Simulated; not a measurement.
# B4Gd2Co4, r2SCAN: a self-consistent calculation at fixed positions

Program: an electronic-structure code (development build), plane waves with its own PAW datasets. The cell matches entry 1510995 of the Crystallography Open Database, at 1.029 times its volume per atom.

## Input

Lengths are in Å, energies in eV and positions fractional. Keys for the starting density, mixing and convergence are left out.

```yaml
crystal:
  lattice:
    - [0.0, 0.0, 10.00136138]
    - [3.66292541, 0.0, 0.0]
    - [0.0, 3.66292541, 0.0]
  atoms:
    - { symbol: B, position: [0.375, 0.0, 0.0] }
    - { symbol: B, position: [0.875, 0.5, 0.5] }
    - { symbol: B, position: [0.125, 0.5, 0.5] }
    - { symbol: B, position: [0.625, 0.0, 0.0] }
    - { symbol: Gd, position: [0.0, 0.0, 0.0], spin: 7.0 }
    - { symbol: Gd, position: [0.5, 0.5, 0.5], spin: 7.0 }
    - { symbol: Co, position: [0.25, 0.0, 0.5], spin: 3.0 }
    - { symbol: Co, position: [0.75, 0.5, 0.0], spin: 3.0 }
    - { symbol: Co, position: [0.25, 0.5, 0.0], spin: 3.0 }
    - { symbol: Co, position: [0.75, 0.0, 0.5], spin: 3.0 }
kpoints:
  mp_grid: { grid: [2, 5, 5], shift: [0.5, 0.0, 0.0] }
magnetization:
  spin_polarized: true
scf:
  occupations: { method: fermi_dirac }
hamiltonian:
  pseudopotentials: { kind: paw }
  xc: r2scan
basis:
  ecutwfc: 500
```

## Result

- Free energy: -39846.7576 eV per cell, -3984.6758 eV per atom (its zero depends on the PAW datasets)
- Energy extrapolated to zero smearing: -39846.6346 eV per cell
- Valence electrons: 116
- k-points at the start of the run: 6
- Spin: collinear
- Total spin moment of the cell: about 15.7 μB

Electrons near each atom are the smooth valence density's integral over a sphere (radii in Å: B 1.15, Gd 1.40, Co 1.39). The spheres may overlap, only waves up to 11 Å⁻¹ are summed, and the values aren't ionic charges. The spin moments are the program's own, from other spheres that don't overlap.

| Atom | Electrons | Spin moment, μB |
|---|---|---|
| B 1 | 2.62 | -0.06 |
| B 2 | 2.62 | -0.06 |
| B 3 | 2.62 | -0.06 |
| B 4 | 2.62 | -0.06 |
| Gd 5 | 15.73 | 7.04 |
| Gd 6 | 15.73 | 7.04 |
| Co 7 | 16.94 | 0.38 |
| Co 8 | 16.94 | 0.38 |
| Co 9 | 16.94 | 0.38 |
| Co 10 | 16.94 | 0.38 |

Long-wave Fourier components of the smooth valence density, as its integral over the cell times exp(-iG·r), in electrons:

| h k l | d, Å | Re | Im |
|---|---|---|---|
| 2 0 0 | 5.001 | -32.0 | 0.00 |
| 1 0 1 | 3.439 | 18.5 | 0.00 |
| 1 0 -1 | 3.439 | 18.5 | 0.00 |
| 1 1 0 | 3.439 | 18.5 | 0.00 |
| 1 -1 0 | 3.439 | 18.5 | 0.00 |
| 0 1 1 | 2.590 | -24.2 | 0.00 |
| 0 1 -1 | 2.590 | -24.2 | 0.00 |
| 4 0 0 | 2.500 | 58.6 | 0.00 |
| 3 0 1 | 2.466 | 19.7 | 0.00 |
| 3 0 -1 | 2.466 | 19.7 | 0.00 |
| 3 1 0 | 2.466 | 19.7 | 0.00 |
| 3 -1 0 | 2.466 | 19.7 | 0.00 |
| 2 1 1 | 2.300 | 58.4 | 0.00 |
| 2 1 -1 | 2.300 | 58.4 | 0.00 |

A later search on this cell and these settings reached a state 3.8 meV per atom lower, so the state above isn't the ground state.
